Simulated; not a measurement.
# Cr2Ge4H2, RPBE: a self-consistent calculation at fixed positions

Program: an electronic-structure code (development build), plane waves with its own PAW datasets. The cell is a known structure type with other elements put in, then strained and with its atoms displaced. It was generated, and needn't be a real material.

## Input

Lengths are in Å, energies in eV and positions fractional. Keys for the starting density, mixing and convergence are left out.

```yaml
crystal:
  lattice:
    - [5.90749, -0.025854, 0.008714]
    - [-0.022842, 5.004153, -0.153277]
    - [0.0053, -0.10553, 3.379886]
  atoms:
    - { symbol: Cr, position: [0.002095, 0.274075, 0.003185] }
    - { symbol: Cr, position: [0.503627, 0.726906, 0.502683] }
    - { symbol: Ge, position: [0.347671, 0.508827, 0.999959] }
    - { symbol: Ge, position: [0.846882, 0.487562, 0.530631] }
    - { symbol: Ge, position: [0.618658, 0.021311, 0.970269] }
    - { symbol: Ge, position: [0.136717, 0.991141, 0.507087] }
    - { symbol: H, position: [0.484746, 0.210769, 0.987551] }
    - { symbol: H, position: [0.969535, 0.800939, 0.499666] }
kpoints:
  mp_grid: { grid: [3, 4, 5], shift: [0.5, 0.0, 0.0] }
magnetization:
  spin_polarized: false
scf:
  occupations: { method: fermi_dirac, width: 0.0339 }
  lower_state_search: "off"
hamiltonian:
  pseudopotentials: { kind: paw }
  xc: rpbe
basis:
  ecutwfc: 420
```

## Result

- Free energy: -23988.8333 eV per cell, -2998.6042 eV per atom (its zero depends on the PAW datasets)
- Energy extrapolated to zero smearing: -23988.8094 eV per cell
- Valence electrons: 86
- k-points at the start of the run: 31
- Spin: not polarised

Electrons near each atom are the smooth valence density's integral over a sphere (radii in Å: Cr 1.40, Ge 1.40, H 0.66). The spheres may overlap, only waves up to 11 Å⁻¹ are summed, and the values aren't ionic charges.

| Atom | Electrons |
|---|---|
| Cr 1 | 14.12 |
| Cr 2 | 14.16 |
| Ge 3 | 13.49 |
| Ge 4 | 13.48 |
| Ge 5 | 13.69 |
| Ge 6 | 13.51 |
| H 7 | 1.00 |
| H 8 | 0.87 |

Long-wave Fourier components of the smooth valence density, as its integral over the cell times exp(-iG·r), in electrons:

| h k l | d, Å | Re | Im |
|---|---|---|---|
| 1 0 0 | 5.907 | -1.08 | -0.76 |
| 0 1 0 | 4.997 | -3.11 | -1.21 |
| 1 -1 0 | 3.832 | -2.86 | 18.4 |
| 1 1 0 | 3.799 | 1.24 | -20.2 |
| 0 0 1 | 3.375 | 0.02 | 4.43 |
| 2 0 0 | 2.954 | 12.8 | -1.31 |
| 1 0 1 | 2.934 | -9.05 | -2.76 |
| 1 0 -1 | 2.927 | -4.27 | -1.99 |
| 0 1 -1 | 2.881 | -0.59 | -20.3 |
| 0 1 1 | 2.720 | -0.43 | -18.7 |
| 1 -1 1 | 2.597 | -4.60 | 23.9 |
| 1 1 -1 | 2.582 | -4.99 | 29.0 |
| 2 -1 0 | 2.553 | 3.73 | -33.3 |
| 2 1 0 | 2.533 | 2.78 | -33.4 |

This state isn't known to be the ground state.
